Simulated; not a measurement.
# Hf4Zn8, a composed functional: a self-consistent calculation at fixed positions

Program: an electronic-structure code (development build), plane waves with its own PAW datasets. The cell is a slab in vacuum. It was generated, and needn't be a real material.

## Input

Lengths are in Å, energies in eV and positions fractional. Keys for the starting density, mixing and convergence are left out.

```yaml
crystal:
  lattice:
    - [5.27204, 0.0, 0.0]
    - [-2.661529, 4.55716, 0.0]
    - [0.0, 0.0, 18.370032]
  atoms:
    - { symbol: Hf, position: [0.267213, 0.742273, 0.197871] }
    - { symbol: Hf, position: [0.626049, 0.416916, 0.427472] }
    - { symbol: Hf, position: [0.250313, 0.732897, 0.017578] }
    - { symbol: Hf, position: [0.591874, 0.403715, 0.248463] }
    - { symbol: Zn, position: [0.751325, 0.729058, 0.104242] }
    - { symbol: Zn, position: [0.13217, 0.363988, 0.337203] }
    - { symbol: Zn, position: [0.279477, 0.251144, 0.109274] }
    - { symbol: Zn, position: [0.649144, 0.881029, 0.347725] }
    - { symbol: Zn, position: [0.954787, 0.047411, 0.221096] }
    - { symbol: Zn, position: [0.254336, 0.705851, 0.460328] }
    - { symbol: Zn, position: [0.755091, 0.214186, 0.114018] }
    - { symbol: Zn, position: [0.11565, 0.892589, 0.334416] }
kpoints:
  mp_grid: { grid: [4, 4, 1], shift: [0.0, 0.0, 0.0] }
magnetization:
  spin_polarized: false
scf:
  occupations: { method: fermi_dirac, width: 0.0311 }
  lower_state_search: "off"
hamiltonian:
  pseudopotentials: { kind: paw }
  xc: { exchange: { rpw86: 0.38, slater: 0.62 }, correlation: vwn5 }
basis:
  ecutwfc: 420
```

## Result

- Free energy: -88897.1450 eV per cell, -7408.0954 eV per atom (its zero depends on the PAW datasets)
- Energy extrapolated to zero smearing: -88897.1196 eV per cell
- Valence electrons: 200
- k-points at the start of the run: 10
- Spin: not polarised

Electrons near each atom are the smooth valence density's integral over a sphere (radii in Å: Hf 1.40, Zn 1.40). The spheres may overlap, only waves up to 11 Å⁻¹ are summed, and the values aren't ionic charges.

| Atom | Electrons |
|---|---|
| Hf 1 | 23.95 |
| Hf 2 | 23.74 |
| Hf 3 | 23.70 |
| Hf 4 | 23.94 |
| Zn 5 | 11.37 |
| Zn 6 | 11.43 |
| Zn 7 | 11.41 |
| Zn 8 | 11.40 |
| Zn 9 | 11.56 |
| Zn 10 | 11.10 |
| Zn 11 | 11.39 |
| Zn 12 | 11.47 |

Long-wave Fourier components of the smooth valence density, as its integral over the cell times exp(-iG·r), in electrons:

| h k l | d, Å | Re | Im |
|---|---|---|---|
| 0 0 1 | 18.370 | 10.1 | -131 |
| 0 0 2 | 9.185 | -13.7 | -2.85 |
| 0 0 3 | 6.123 | 0.64 | -25.1 |
| 0 0 4 | 4.593 | 6.89 | 13.1 |
| 1 -1 0 | 4.575 | -15.6 | -16.6 |
| 0 1 0 | 4.557 | -22.9 | 22.1 |
| 1 0 0 | 4.553 | -18.8 | -18.7 |
| 1 -1 1 | 4.439 | -26.6 | 9.50 |
| 1 -1 -1 | 4.439 | -4.04 | 16.4 |
| 0 1 1 | 4.423 | 16.8 | 26.7 |
| 0 1 -1 | 4.423 | 10.8 | 6.32 |
| 1 0 1 | 4.419 | 6.30 | -9.66 |
| 1 0 -1 | 4.419 | 12.0 | -30.8 |
| 1 -1 2 | 4.095 | -14.3 | 8.53 |

This state isn't known to be the ground state.
